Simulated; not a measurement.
# Ge10Zr2, r2SCAN: a self-consistent calculation at fixed positions

Program: an electronic-structure code (development build), plane waves with its own PAW datasets. The cell is a known structure type with other elements put in, at an estimated volume. It was generated, and needn't be a real material.

## Input

Lengths are in Å, energies in eV and positions fractional. Keys for the starting density, mixing and convergence are left out.

```yaml
crystal:
  lattice:
    - [3.312483, 0.0, 0.0]
    - [1.656242, -6.039366, 0.0]
    - [0.0, 0.0, -11.443624]
  atoms:
    - { symbol: Ge, position: [0.6635, 0.673, 0.75] }
    - { symbol: Ge, position: [0.3365, 0.327, 0.25] }
    - { symbol: Ge, position: [0.2099, 0.5802, 0.5647] }
    - { symbol: Ge, position: [0.7901, 0.4198, 0.0647] }
    - { symbol: Ge, position: [0.7901, 0.4198, 0.4353] }
    - { symbol: Ge, position: [0.2099, 0.5802, 0.9353] }
    - { symbol: Zr, position: [0.3143, 0.3714, 0.75] }
    - { symbol: Zr, position: [0.6857, 0.6286, 0.25] }
    - { symbol: Ge, position: [0.9299, 0.1402, 0.8506] }
    - { symbol: Ge, position: [0.0701, 0.8598, 0.3506] }
    - { symbol: Ge, position: [0.0701, 0.8598, 0.1494] }
    - { symbol: Ge, position: [0.9299, 0.1402, 0.6494] }
kpoints:
  mp_grid: { grid: [6, 3, 2], shift: [0.0, 0.5, 0.5] }
magnetization:
  spin_polarized: false
scf:
  occupations: { method: fermi_dirac }
  lower_state_search: "off"
hamiltonian:
  pseudopotentials: { kind: paw }
  xc: r2scan
basis:
  ecutwfc: 500
```

## Result

- Free energy: -51405.4725 eV per cell, -4283.7894 eV per atom (its zero depends on the PAW datasets)
- Energy extrapolated to zero smearing: -51405.3510 eV per cell
- Valence electrons: 164
- k-points at the start of the run: 10
- Spin: not polarised

Electrons near each atom are the smooth valence density's integral over a sphere (radii in Å: Ge 1.40, Zr 1.40). The spheres may overlap, only waves up to 11 Å⁻¹ are summed, and the values aren't ionic charges.

| Atom | Electrons |
|---|---|
| Ge 1 | 13.07 |
| Ge 2 | 13.07 |
| Ge 3 | 13.16 |
| Ge 4 | 13.16 |
| Ge 5 | 13.16 |
| Ge 6 | 13.16 |
| Zr 7 | 11.10 |
| Zr 8 | 11.10 |
| Ge 9 | 13.13 |
| Ge 10 | 13.13 |
| Ge 11 | 13.13 |
| Ge 12 | 13.13 |

Long-wave Fourier components of the smooth valence density, as its integral over the cell times exp(-iG·r), in electrons:

| h k l | d, Å | Re | Im |
|---|---|---|---|
| 0 1 0 | 6.039 | -37.3 | 0.00 |
| 0 0 2 | 5.722 | -25.1 | 0.00 |
| 0 1 1 | 5.341 | 13.2 | 0.00 |
| 0 1 -1 | 5.341 | -13.2 | 0.00 |
| 0 1 2 | 4.154 | -13.8 | 0.00 |
| 0 1 -2 | 4.154 | -13.8 | 0.00 |
| 0 1 3 | 3.225 | 0.03 | 0.00 |
| 0 1 -3 | 3.225 | -0.03 | 0.00 |
| 1 0 0 | 3.195 | 30.6 | 0.00 |
| 1 1 0 | 3.195 | 30.6 | 0.00 |
| 1 0 1 | 3.077 | -3.77 | 0.00 |
| 1 0 -1 | 3.077 | 3.77 | 0.00 |
| 1 1 1 | 3.077 | 3.77 | 0.00 |
| 1 1 -1 | 3.077 | -3.77 | 0.00 |

This state isn't known to be the ground state.
